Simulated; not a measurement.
# EuAs, PBE: a self-consistent calculation at fixed positions

Program: an electronic-structure code (development build), plane waves with its own PAW datasets. The cell is a known structure type with other elements put in, at an estimated volume. It was generated, and needn't be a real material.

## Input

Lengths are in Å, energies in eV and positions fractional. Keys for the starting density, mixing and convergence are left out.

```yaml
crystal:
  lattice:
    - [0.0, 2.98485, 2.98485]
    - [2.98485, 0.0, 2.98485]
    - [2.98485, 2.98485, 0.0]
  atoms:
    - { symbol: Eu, position: [0.0, 0.0, 0.0] }
    - { symbol: As, position: [0.5, 0.5, 0.5] }
kpoints:
  mp_grid: { grid: [5, 5, 5], shift: [0.0, 0.0, 0.0] }
magnetization:
  spin_polarized: false
scf:
  occupations: { method: gaussian, width: 0.0104 }
  lower_state_search: "off"
hamiltonian:
  pseudopotentials: { kind: paw }
  xc: pbe
basis:
  ecutwfc: 420
```

## Result

- Free energy: -13618.2531 eV per cell, -6809.1266 eV per atom (its zero depends on the PAW datasets)
- Energy extrapolated to zero smearing: -13618.2523 eV per cell
- Valence electrons: 32
- k-points at the start of the run: 10
- Spin: not polarised

Electrons near each atom are the smooth valence density's integral over a sphere (radii in Å: Eu 1.40, As 1.40). The spheres may overlap, only waves up to 11 Å⁻¹ are summed, and the values aren't ionic charges.

| Atom | Electrons |
|---|---|
| Eu 1 | 14.70 |
| As 2 | 14.17 |

Long-wave Fourier components of the smooth valence density, as the integral over the cell of the density times exp(-iG·r), in electrons:

| h k l | d, Å | Re | Im |
|---|---|---|---|
| 0 0 1 | 3.447 | -0.28 | 0.00 |
| 0 1 0 | 3.447 | -0.28 | 0.00 |
| 1 0 0 | 3.447 | -0.28 | 0.00 |
| 1 1 1 | 3.447 | -0.28 | 0.00 |
| 0 1 1 | 2.985 | 19.6 | 0.00 |
| 1 0 1 | 2.985 | 19.6 | 0.00 |
| 1 1 0 | 2.985 | 19.6 | 0.00 |
| 0 1 -1 | 2.111 | 13.9 | 0.00 |
| 1 0 -1 | 2.111 | 13.9 | 0.00 |
| 1 1 2 | 2.111 | 13.9 | 0.00 |
| 1 2 1 | 2.111 | 13.9 | 0.00 |
| 1 -1 0 | 2.111 | 13.9 | 0.00 |
| 2 1 1 | 2.111 | 13.9 | 0.00 |
| 0 1 2 | 1.800 | -1.41 | 0.00 |

A later search on this cell and these settings reached a state 27 meV per atom lower, so the state above isn't the ground state. Spin polarisation was switched off, and a magnetic state may lie much lower.
